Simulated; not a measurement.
# Cu2Ge2Sm2, a composed functional: a self-consistent calculation at fixed positions

Program: an electronic-structure code (development build), plane waves with its own PAW datasets. The cell is a known structure type with other elements put in, then strained and with its atoms displaced. It was generated, and needn't be a real material.

## Input

Lengths are in Å, energies in eV and positions fractional. Keys for the starting density, mixing and convergence are left out.

```yaml
crystal:
  lattice:
    - [4.401364, -0.022414, 0.058301]
    - [-2.220093, 3.729455, -0.116316]
    - [0.106837, -0.184441, 8.114612]
  atoms:
    - { symbol: Cu, position: [0.325624, 0.674766, 0.232788] }
    - { symbol: Cu, position: [0.684634, 0.367275, 0.740295] }
    - { symbol: Ge, position: [0.317229, 0.649971, 0.752755] }
    - { symbol: Ge, position: [0.662077, 0.31009, 0.264312] }
    - { symbol: Sm, position: [0.021071, 0.053204, 0.003741] }
    - { symbol: Sm, position: [0.005272, 0.966868, 0.490908] }
kpoints:
  mp_grid: { grid: [5, 5, 3], shift: [0.5, 0.5, 0.5] }
magnetization:
  spin_polarized: false
scf:
  occupations: { method: fermi_dirac }
  lower_state_search: "off"
hamiltonian:
  pseudopotentials: { kind: paw }
  xc: { exchange: b88, correlation: pbe }
basis:
  ecutwfc: 420
```

## Result

- Free energy: -38417.2720 eV per cell, -6402.8787 eV per atom (its zero depends on the PAW datasets)
- Energy extrapolated to zero smearing: -38416.4707 eV per cell
- Valence electrons: 98
- k-points at the start of the run: 38
- Spin: not polarised

Electrons near each atom are the smooth valence density's integral over a sphere (radii in Å: Cu 1.40, Ge 1.40, Sm 1.40). The spheres may overlap, only waves up to 11 Å⁻¹ are summed, and the values aren't ionic charges.

| Atom | Electrons |
|---|---|
| Cu 1 | 18.60 |
| Cu 2 | 18.55 |
| Ge 3 | 13.02 |
| Ge 4 | 13.08 |
| Sm 5 | 13.65 |
| Sm 6 | 13.65 |

Long-wave Fourier components of the smooth valence density, as the integral over the cell of the density times exp(-iG·r), in electrons:

| h k l | d, Å | Re | Im |
|---|---|---|---|
| 0 0 1 | 8.106 | -0.09 | -1.03 |
| 0 0 2 | 4.053 | -32.4 | -2.32 |
| 1 -1 0 | 3.802 | -7.36 | -1.28 |
| 1 0 0 | 3.771 | -3.02 | -1.97 |
| 0 1 0 | 3.715 | -8.36 | -0.21 |
| 1 -1 1 | 3.505 | 8.94 | 10.4 |
| 0 1 -1 | 3.438 | -7.11 | 4.44 |
| 1 0 -1 | 3.420 | 9.34 | -5.55 |
| 1 0 1 | 3.417 | -9.39 | -3.02 |
| 1 -1 -1 | 3.383 | -8.97 | 4.49 |
| 0 1 1 | 3.320 | 6.74 | -8.24 |
| 1 -1 2 | 2.839 | 42.2 | 2.43 |
| 0 1 -2 | 2.804 | 37.6 | -4.13 |
| 1 0 -2 | 2.762 | 38.3 | -2.80 |

This state isn't known to be the ground state. Spin polarisation was switched off, and a magnetic state may lie much lower.
